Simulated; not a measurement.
# B6K2H6, r2SCAN: a self-consistent calculation at fixed positions

Program: an electronic-structure code (development build), plane waves with its own PAW datasets. The cell is a slab in vacuum. It was generated, and needn't be a real material.

## Input

Lengths are in Å, energies in eV and positions fractional. Keys for the starting density, mixing and convergence are left out.

```yaml
crystal:
  lattice:
    - [6.067674, 0.0, 0.0]
    - [3.088074, -5.477995, 0.0]
    - [0.0, 0.0, 17.197996]
  atoms:
    - { symbol: B, position: [0.089402, 0.813839, 0.041665] }
    - { symbol: B, position: [0.822173, 0.07433, 0.041704] }
    - { symbol: B, position: [0.591641, 0.837279, 0.263517] }
    - { symbol: B, position: [0.879407, 0.549092, 0.261159] }
    - { symbol: B, position: [0.092874, 0.086209, 0.041489] }
    - { symbol: B, position: [0.594364, 0.558631, 0.261251] }
    - { symbol: K, position: [0.017574, 0.989581, 0.226668] }
    - { symbol: K, position: [0.681771, 0.662389, 0.079093] }
    - { symbol: H, position: [0.177485, 0.652788, 0.078534] }
    - { symbol: H, position: [0.668175, 0.164696, 0.078802] }
    - { symbol: H, position: [0.518103, 0.985993, 0.228943] }
    - { symbol: H, position: [0.026507, 0.471661, 0.226333] }
    - { symbol: H, position: [0.17446, 0.155854, 0.07714] }
    - { symbol: H, position: [0.524323, 0.472784, 0.226885] }
kpoints:
  mp_grid: { grid: [4, 4, 1], shift: [0.5, 0.5, 0.0] }
magnetization:
  spin_polarized: false
scf:
  occupations: { method: fermi_dirac }
  lower_state_search: "off"
hamiltonian:
  pseudopotentials: { kind: paw }
  xc: r2scan
basis:
  ecutwfc: 500
```

## Result

- Free energy: -4110.2307 eV per cell, -293.5879 eV per atom (its zero depends on the PAW datasets)
- Energy extrapolated to zero smearing: -4110.0225 eV per cell
- Valence electrons: 42
- k-points at the start of the run: 8
- Spin: not polarised

Electrons near each atom are the smooth valence density's integral over a sphere (radii in Å: B 1.15, K 1.40, H 0.66). The spheres may overlap, only waves up to 11 Å⁻¹ are summed, and the values aren't ionic charges.

| Atom | Electrons |
|---|---|
| B 1 | 3.25 |
| B 2 | 3.35 |
| B 3 | 3.17 |
| B 4 | 3.24 |
| B 5 | 3.27 |
| B 6 | 3.25 |
| K 7 | 7.82 |
| K 8 | 7.81 |
| H 9 | 0.86 |
| H 10 | 0.90 |
| H 11 | 0.95 |
| H 12 | 0.97 |
| H 13 | 0.95 |
| H 14 | 0.93 |

Long-wave Fourier components of the smooth valence density, as its integral over the cell times exp(-iG·r), in electrons:

| h k l | d, Å | Re | Im |
|---|---|---|---|
| 0 0 1 | 17.198 | 19.8 | -28.2 |
| 0 0 2 | 8.599 | -5.49 | -15.2 |
| 0 0 3 | 5.733 | 3.43 | 1.07 |
| 0 1 0 | 5.478 | 4.88 | 9.19 |
| 1 1 0 | 5.330 | 4.70 | -8.79 |
| 1 0 0 | 5.286 | 6.43 | 8.85 |
| 0 1 1 | 5.220 | 9.52 | 1.63 |
| 0 1 -1 | 5.220 | -3.14 | 6.88 |
| 1 1 1 | 5.091 | -3.75 | -6.29 |
| 1 1 -1 | 5.091 | 9.20 | -0.69 |
| 1 0 1 | 5.052 | 9.70 | 0.23 |
| 1 0 -1 | 5.052 | -2.38 | 7.95 |
| 0 1 2 | 4.620 | 3.49 | -2.75 |
| 0 1 -2 | 4.620 | -3.88 | 0.94 |

This state isn't known to be the ground state.
